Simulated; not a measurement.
# RbI3Sn, r2SCAN: a self-consistent calculation at fixed positions

Program: an electronic-structure code (development build), plane waves with its own PAW datasets. The cell is a known structure type with other elements put in, at an estimated volume. It was generated, and needn't be a real material.

## Input

Lengths are in Å, energies in eV and positions fractional. Keys for the starting density, mixing and convergence are left out.

```yaml
crystal:
  lattice:
    - [6.20205, 0.0, 0.0]
    - [0.0, 6.20205, 0.0]
    - [0.0, 0.0, 6.20205]
  atoms:
    - { symbol: Rb, position: [0.0, 0.0, 0.0] }
    - { symbol: I, position: [0.0, 0.5, 0.5] }
    - { symbol: I, position: [0.5, 0.0, 0.5] }
    - { symbol: I, position: [0.5, 0.5, 0.0] }
    - { symbol: Sn, position: [0.5, 0.5, 0.5] }
kpoints:
  mp_grid: { grid: [3, 3, 3], shift: [0.5, 0.5, 0.5] }
magnetization:
  spin_polarized: false
scf:
  occupations: { method: fermi_dirac, width: 0.131 }
  lower_state_search: "off"
hamiltonian:
  pseudopotentials: { kind: paw }
  xc: r2scan
basis:
  ecutwfc: 500
```

## Result

- Free energy: -31905.4013 eV per cell, -6381.0803 eV per atom (its zero depends on the PAW datasets)
- Energy extrapolated to zero smearing: -31905.3911 eV per cell
- Valence electrons: 74
- k-points at the start of the run: 4
- Spin: not polarised

Electrons near each atom are the smooth valence density's integral over a sphere (radii in Å: Rb 1.40, I 1.40, Sn 1.40). The spheres may overlap, only waves up to 11 Å⁻¹ are summed, and the values aren't ionic charges.

| Atom | Electrons |
|---|---|
| Rb 1 | 7.41 |
| I 2 | 15.11 |
| I 3 | 15.11 |
| I 4 | 15.11 |
| Sn 5 | 11.97 |

Long-wave Fourier components of the smooth valence density, as the integral over the cell of the density times exp(-iG·r), in electrons:

| h k l | d, Å | Re | Im |
|---|---|---|---|
| 0 0 1 | 6.202 | -19.6 | 0.00 |
| 0 1 0 | 6.202 | -19.6 | 0.00 |
| 1 0 0 | 6.202 | -19.6 | 0.00 |
| 0 1 1 | 4.386 | 3.09 | 0.00 |
| 0 1 -1 | 4.386 | 3.09 | 0.00 |
| 1 0 1 | 4.386 | 3.09 | 0.00 |
| 1 0 -1 | 4.386 | 3.09 | 0.00 |
| 1 1 0 | 4.386 | 3.09 | 0.00 |
| 1 -1 0 | 4.386 | 3.09 | 0.00 |
| 1 1 1 | 3.581 | 30.7 | 0.00 |
| 1 1 -1 | 3.581 | 30.7 | 0.00 |
| 1 -1 1 | 3.581 | 30.7 | 0.00 |
| 1 -1 -1 | 3.581 | 30.7 | 0.00 |
| 0 0 2 | 3.101 | 43.9 | 0.00 |

This state isn't known to be the ground state.
